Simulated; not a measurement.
# K7LuNi4O8, a composed functional: a self-consistent calculation at fixed positions

Program: an electronic-structure code (development build), plane waves with its own PAW datasets. The cell is a crystal's, with a point defect. It was generated, and needn't be a real material.

## Input

Lengths are in Å, energies in eV and positions fractional. Keys for the starting density, mixing and convergence are left out.

```yaml
crystal:
  lattice:
    - [1.911299, 1.879894, 6.428042]
    - [7.609438, 0.214644, -0.055076]
    - [4.019363, 7.8085, -0.149538]
  atoms:
    - { symbol: K, position: [0.321469, 0.080845, 0.170132] }
    - { symbol: K, position: [0.318594, 0.571164, 0.178905] }
    - { symbol: K, position: [0.298733, 0.347283, 0.66328] }
    - { symbol: K, position: [0.326597, 0.842055, 0.650897] }
    - { symbol: K, position: [0.690774, 0.171825, 0.317419] }
    - { symbol: K, position: [0.691149, 0.66452, 0.340454] }
    - { symbol: Lu, position: [0.687561, 0.426453, 0.812073] }
    - { symbol: K, position: [0.683753, 0.915805, 0.842747] }
    - { symbol: Ni, position: [0.012729, 0.991849, 0.991878], spin: 2.0 }
    - { symbol: Ni, position: [0.97778, 0.518472, 0.976418], spin: 2.0 }
    - { symbol: Ni, position: [0.000188, 0.247932, 0.506554], spin: 2.0 }
    - { symbol: Ni, position: [0.009055, 0.746353, 0.504326], spin: 2.0 }
    - { symbol: O, position: [0.728384, 0.264243, 0.579252] }
    - { symbol: O, position: [0.73809, 0.775872, 0.559433] }
    - { symbol: O, position: [0.738036, 0.016821, 0.083138] }
    - { symbol: O, position: [0.738255, 0.559335, 0.049976] }
    - { symbol: O, position: [0.254889, 0.459152, 0.936846] }
    - { symbol: O, position: [0.250846, 0.968744, 0.935615] }
    - { symbol: O, position: [0.246253, 0.223785, 0.430717] }
    - { symbol: O, position: [0.266333, 0.722998, 0.435023] }
kpoints:
  mp_grid: { grid: [3, 3, 3], shift: [0.5, 0.0, 0.0] }
magnetization:
  spin_polarized: true
scf:
  occupations: { method: fermi_dirac }
hamiltonian:
  pseudopotentials: { kind: paw }
  xc:
    exchange: { pbe: { weight: 1.0, kappa: 0.811, mu: 0.1321 } }
    correlation: pbesol
total_charge: -1
basis:
  ecutwfc: 420
```

## Result

- Free energy: -52975.1520 eV per cell, -2648.7576 eV per atom (its zero depends on the PAW datasets)
- Energy extrapolated to zero smearing: -52974.9566 eV per cell
- Valence electrons: 209
- k-points at the start of the run: 14
- Spin: collinear

Electrons near each atom are the smooth valence density's integral over a sphere (radii in Å: K 1.40, Lu 1.40, Ni 1.38, O 0.95). The spheres may overlap, only waves up to 11 Å⁻¹ are summed, and the values aren't ionic charges. The spin moments are the program's own, from other spheres that don't overlap.

| Atom | Electrons | Spin moment, μB |
|---|---|---|
| K 1 | 7.90 | 0.00 |
| K 2 | 7.90 | 0.00 |
| K 3 | 7.92 | 0.00 |
| K 4 | 7.91 | 0.00 |
| K 5 | 7.87 | 0.00 |
| K 6 | 7.92 | 0.00 |
| Lu 7 | 22.56 | -0.04 |
| K 8 | 7.95 | 0.00 |
| Ni 9 | 19.05 | 0.90 |
| Ni 10 | 18.92 | 0.70 |
| Ni 11 | 18.88 | 0.86 |
| Ni 12 | 18.64 | 0.82 |
| O 13 | 5.60 | 0.13 |
| O 14 | 5.63 | 0.10 |
| O 15 | 5.59 | 0.14 |
| O 16 | 5.79 | 0.14 |
| O 17 | 5.56 | 0.12 |
| O 18 | 5.81 | 0.24 |
| O 19 | 5.75 | 0.21 |
| O 20 | 5.69 | 0.19 |

Long-wave Fourier components of the smooth valence density, as its integral over the cell times exp(-iG·r), in electrons:

| h k l | d, Å | Re | Im |
|---|---|---|---|
| 0 0 1 | 7.433 | 3.98 | 17.6 |
| 0 1 0 | 6.611 | -13.5 | -2.66 |
| 0 1 1 | 6.520 | 2.91 | -15.4 |
| 1 0 0 | 6.470 | 34.7 | 13.9 |
| 1 1 1 | 5.714 | 12.6 | 5.76 |
| 1 0 1 | 5.655 | -15.2 | 7.82 |
| 1 1 0 | 4.956 | 8.35 | -10.5 |
| 1 0 -1 | 4.356 | 10.9 | 7.83 |
| 1 -1 0 | 4.350 | 0.52 | -17.3 |
| 1 1 2 | 4.198 | -1.50 | 6.52 |
| 0 1 -1 | 4.137 | -8.85 | 14.6 |
| 0 1 2 | 4.070 | 11.9 | -1.23 |
| 1 -1 -1 | 3.947 | -11.0 | -8.55 |
| 0 0 2 | 3.717 | 51.2 | 11.7 |

This state isn't known to be the ground state.
